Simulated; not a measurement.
# O6HfNa2H6, PBE: a self-consistent calculation at fixed positions

Program: an electronic-structure code (development build), plane waves with its own PAW datasets. The cell matches entry 1522053 of the Crystallography Open Database, at 1.041 times its volume per atom.

## Input

Lengths are in Å, energies in eV and positions fractional. Keys for the starting density, mixing and convergence are left out.

```yaml
crystal:
  lattice:
    - [3.040982, 1.755712, 4.798884]
    - [-3.040982, 1.755712, 4.798884]
    - [0.0, -3.511425, 4.798884]
  atoms:
    - { symbol: O, position: [0.587, 0.866, 0.29] }
    - { symbol: O, position: [0.29, 0.587, 0.866] }
    - { symbol: O, position: [0.866, 0.29, 0.587] }
    - { symbol: O, position: [0.413, 0.134, 0.71] }
    - { symbol: O, position: [0.71, 0.413, 0.134] }
    - { symbol: O, position: [0.134, 0.71, 0.413] }
    - { symbol: Hf, position: [0.5, 0.5, 0.5] }
    - { symbol: Na, position: [0.8323, 0.8324, 0.8323] }
    - { symbol: Na, position: [0.1677, 0.1676, 0.1677] }
    - { symbol: H, position: [0.64, 0.94, 0.37] }
    - { symbol: H, position: [0.37, 0.64, 0.94] }
    - { symbol: H, position: [0.94, 0.37, 0.64] }
    - { symbol: H, position: [0.36, 0.06, 0.63] }
    - { symbol: H, position: [0.63, 0.36, 0.06] }
    - { symbol: H, position: [0.06, 0.63, 0.36] }
kpoints:
  mp_grid: { grid: [4, 4, 4], shift: [0.5, 0.5, 0.5] }
magnetization:
  spin_polarized: false
scf:
  occupations: { method: fermi_dirac }
  lower_state_search: "off"
hamiltonian:
  pseudopotentials: { kind: paw }
  xc: pbe
basis:
  ecutwfc: 420
```

## Result

- Free energy: -22203.6662 eV per cell, -1480.2444 eV per atom (its zero depends on the PAW datasets)
- Energy extrapolated to zero smearing: -22203.6662 eV per cell
- Valence electrons: 86
- k-points at the start of the run: 32
- Spin: not polarised

Electrons near each atom are the smooth valence density's integral over a sphere (radii in Å: O 0.95, Hf 1.40, Na 1.40, H 0.66). The spheres may overlap, only waves up to 11 Å⁻¹ are summed, and the values aren't ionic charges.

| Atom | Electrons |
|---|---|
| O 1 | 5.84 |
| O 2 | 5.84 |
| O 3 | 5.84 |
| O 4 | 5.84 |
| O 5 | 5.84 |
| O 6 | 5.84 |
| Hf 7 | 24.25 |
| Na 8 | 8.32 |
| Na 9 | 8.32 |
| H 10 | 0.98 |
| H 11 | 0.98 |
| H 12 | 0.98 |
| H 13 | 0.98 |
| H 14 | 0.98 |
| H 15 | 0.98 |

Long-wave Fourier components of the smooth valence density, as its integral over the cell times exp(-iG·r), in electrons:

| h k l | d, Å | Re | Im |
|---|---|---|---|
| 0 0 1 | 4.947 | -19.3 | 0.00 |
| 1 0 0 | 4.947 | -19.3 | 0.00 |
| 0 1 0 | 4.947 | -19.3 | 0.00 |
| 1 1 1 | 4.799 | -34.4 | 0.00 |
| 1 1 0 | 4.251 | 16.0 | 0.00 |
| 1 0 1 | 4.251 | 16.0 | 0.00 |
| 0 1 1 | 4.251 | 16.0 | 0.00 |
| 1 0 -1 | 3.041 | 17.1 | 0.00 |
| 0 1 -1 | 3.041 | 17.1 | 0.00 |
| 1 -1 0 | 3.041 | 17.1 | 0.00 |
| 1 1 2 | 2.972 | 7.78 | 0.00 |
| 2 1 1 | 2.972 | 7.78 | 0.00 |
| 1 2 1 | 2.972 | 7.78 | 0.00 |
| 1 1 -1 | 2.591 | -3.90 | 0.00 |

This state isn't known to be the ground state.
